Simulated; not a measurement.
# BaMoGa2O8, r2SCAN: a self-consistent calculation at fixed positions

Program: an electronic-structure code (development build), plane waves with its own PAW datasets. The cell is a known structure type with other elements put in, at an estimated volume. It was generated, and needn't be a real material.

## Input

Lengths are in Å, energies in eV and positions fractional. Keys for the starting density, mixing and convergence are left out.

```yaml
crystal:
  lattice:
    - [4.151283, 2.667267, 0.0]
    - [4.151283, -2.667267, 0.0]
    - [0.6583, 0.0, -7.875699]
  atoms:
    - { symbol: Ba, position: [0.0, 0.0, 0.0] }
    - { symbol: Mo, position: [0.0, 0.0, 0.5] }
    - { symbol: Ga, position: [0.6294, 0.6294, 0.7101] }
    - { symbol: Ga, position: [0.3706, 0.3706, 0.2899] }
    - { symbol: O, position: [0.2852, 0.7632, 0.6877] }
    - { symbol: O, position: [0.2368, 0.7148, 0.3123] }
    - { symbol: O, position: [0.7148, 0.2368, 0.3123] }
    - { symbol: O, position: [0.7632, 0.2852, 0.6877] }
    - { symbol: O, position: [0.7652, 0.7652, 0.5608] }
    - { symbol: O, position: [0.2348, 0.2348, 0.4392] }
    - { symbol: O, position: [0.6862, 0.6862, 0.8878] }
    - { symbol: O, position: [0.3138, 0.3138, 0.1122] }
kpoints:
  mp_grid: { grid: [4, 4, 3], shift: [0.5, 0.5, 0.5] }
magnetization:
  spin_polarized: false
scf:
  occupations: { method: fermi_dirac, width: 0.0516 }
  lower_state_search: "off"
hamiltonian:
  pseudopotentials: { kind: paw }
  xc: r2scan
basis:
  ecutwfc: 500
```

## Result

- Free energy: -23049.7512 eV per cell, -1920.8126 eV per atom (its zero depends on the PAW datasets)
- Energy extrapolated to zero smearing: -23049.6832 eV per cell
- Valence electrons: 98
- k-points at the start of the run: 16
- Spin: not polarised

Electrons near each atom are the smooth valence density's integral over a sphere (radii in Å: Ba 1.40, Mo 1.40, Ga 1.40, O 0.95). The spheres may overlap, only waves up to 11 Å⁻¹ are summed, and the values aren't ionic charges.

| Atom | Electrons |
|---|---|
| Ba 1 | 7.31 |
| Mo 2 | 12.71 |
| Ga 3 | 17.56 |
| Ga 4 | 17.56 |
| O 5 | 5.90 |
| O 6 | 5.90 |
| O 7 | 5.90 |
| O 8 | 5.90 |
| O 9 | 5.89 |
| O 10 | 5.89 |
| O 11 | 5.83 |
| O 12 | 5.83 |

Long-wave Fourier components of the smooth valence density, as its integral over the cell times exp(-iG·r), in electrons:

| h k l | d, Å | Re | Im |
|---|---|---|---|
| 0 0 1 | 7.876 | -20.9 | 0.00 |
| 0 1 0 | 4.483 | -3.36 | 0.00 |
| 1 0 0 | 4.483 | -3.36 | 0.00 |
| 1 1 0 | 4.137 | 16.1 | 0.00 |
| 0 1 1 | 3.974 | -28.7 | 0.00 |
| 1 0 1 | 3.974 | -28.7 | 0.00 |
| 0 0 2 | 3.938 | -8.92 | 0.00 |
| 0 1 -1 | 3.823 | 20.0 | 0.00 |
| 1 0 -1 | 3.823 | 20.0 | 0.00 |
| 1 1 1 | 3.795 | 21.4 | 0.00 |
| 1 1 -1 | 3.543 | -35.3 | 0.00 |
| 0 1 2 | 3.027 | 27.0 | 0.00 |
| 1 0 2 | 3.027 | 27.0 | 0.00 |
| 1 1 2 | 2.979 | -12.8 | 0.00 |

This state isn't known to be the ground state.
